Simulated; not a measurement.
# Co2Ce2Pt4, PBE: a self-consistent calculation at fixed positions

Program: an electronic-structure code (development build), plane waves with its own PAW datasets. The cell is a known structure type with other elements put in, at an estimated volume. It was generated, and needn't be a real material.

## Input

Lengths are in Å, energies in eV and positions fractional. Keys for the starting density, mixing and convergence are left out.

```yaml
crystal:
  lattice:
    - [2.14789145, 3.72025546, 0.0]
    - [-2.14789145, 3.72025546, 0.0]
    - [0.0, 0.0, 8.53712969]
  atoms:
    - { symbol: Co, position: [0.0, 0.0, 0.0], spin: 3.0 }
    - { symbol: Co, position: [0.0, 0.0, 0.5], spin: 3.0 }
    - { symbol: Ce, position: [0.3333, 0.3334, 0.25], spin: 1.0 }
    - { symbol: Ce, position: [0.6666, 0.6667, 0.75], spin: 1.0 }
    - { symbol: Pt, position: [0.3333, 0.3334, 0.59] }
    - { symbol: Pt, position: [0.6666, 0.6667, 0.09] }
    - { symbol: Pt, position: [0.3333, 0.3334, 0.91] }
    - { symbol: Pt, position: [0.6667, 0.6667, 0.41] }
kpoints:
  mp_grid: { grid: [5, 5, 2], shift: [0.0, 0.0, 0.0] }
magnetization:
  spin_polarized: true
scf:
  occupations: { method: fermi_dirac, width: 0.0908 }
hamiltonian:
  pseudopotentials: { kind: paw }
  xc: pbe
basis:
  ecutwfc: 420
```

## Result

- Free energy: -73499.0278 eV per cell, -9187.3785 eV per atom (its zero depends on the PAW datasets)
- Energy extrapolated to zero smearing: -73498.8632 eV per cell
- Valence electrons: 130
- k-points at the start of the run: 26
- Spin: collinear
- Total spin moment of the cell: about 3.3 μB

Electrons near each atom are the smooth valence density's integral over a sphere (radii in Å: Co 1.39, Ce 1.40, Pt 1.40). The spheres may overlap, only waves up to 11 Å⁻¹ are summed, and the values aren't ionic charges. The spin moments are the program's own, from other spheres that don't overlap.

| Atom | Electrons | Spin moment, μB |
|---|---|---|
| Co 1 | 16.68 | 1.67 |
| Co 2 | 16.68 | 1.67 |
| Ce 3 | 9.62 | -0.18 |
| Ce 4 | 9.62 | -0.18 |
| Pt 5 | 17.27 | 0.12 |
| Pt 6 | 17.27 | 0.12 |
| Pt 7 | 17.27 | 0.12 |
| Pt 8 | 17.27 | 0.12 |

Long-wave Fourier components of the smooth valence density, as its integral over the cell times exp(-iG·r), in electrons:

| h k l | d, Å | Re | Im |
|---|---|---|---|
| 0 0 2 | 4.269 | 38.0 | 0.00 |
| 0 1 0 | 3.720 | -4.29 | 0.01 |
| 1 0 0 | 3.720 | -4.28 | -0.01 |
| 1 1 0 | 3.720 | -4.28 | 0.00 |
| 0 1 1 | 3.410 | 12.8 | 0.00 |
| 0 1 -1 | 3.410 | -12.8 | 0.00 |
| 1 0 1 | 3.410 | 12.8 | 0.00 |
| 1 0 -1 | 3.410 | -12.8 | 0.00 |
| 1 1 1 | 3.410 | -12.8 | 0.00 |
| 1 1 -1 | 3.410 | 12.8 | -0.01 |
| 0 1 2 | 2.805 | 19.6 | 0.00 |
| 0 1 -2 | 2.805 | 19.6 | 0.00 |
| 1 0 2 | 2.805 | 19.6 | 0.00 |
| 1 0 -2 | 2.805 | 19.6 | -0.01 |

This state isn't known to be the ground state. An open f shell has many self-consistent states, and a run often ends in a higher one.
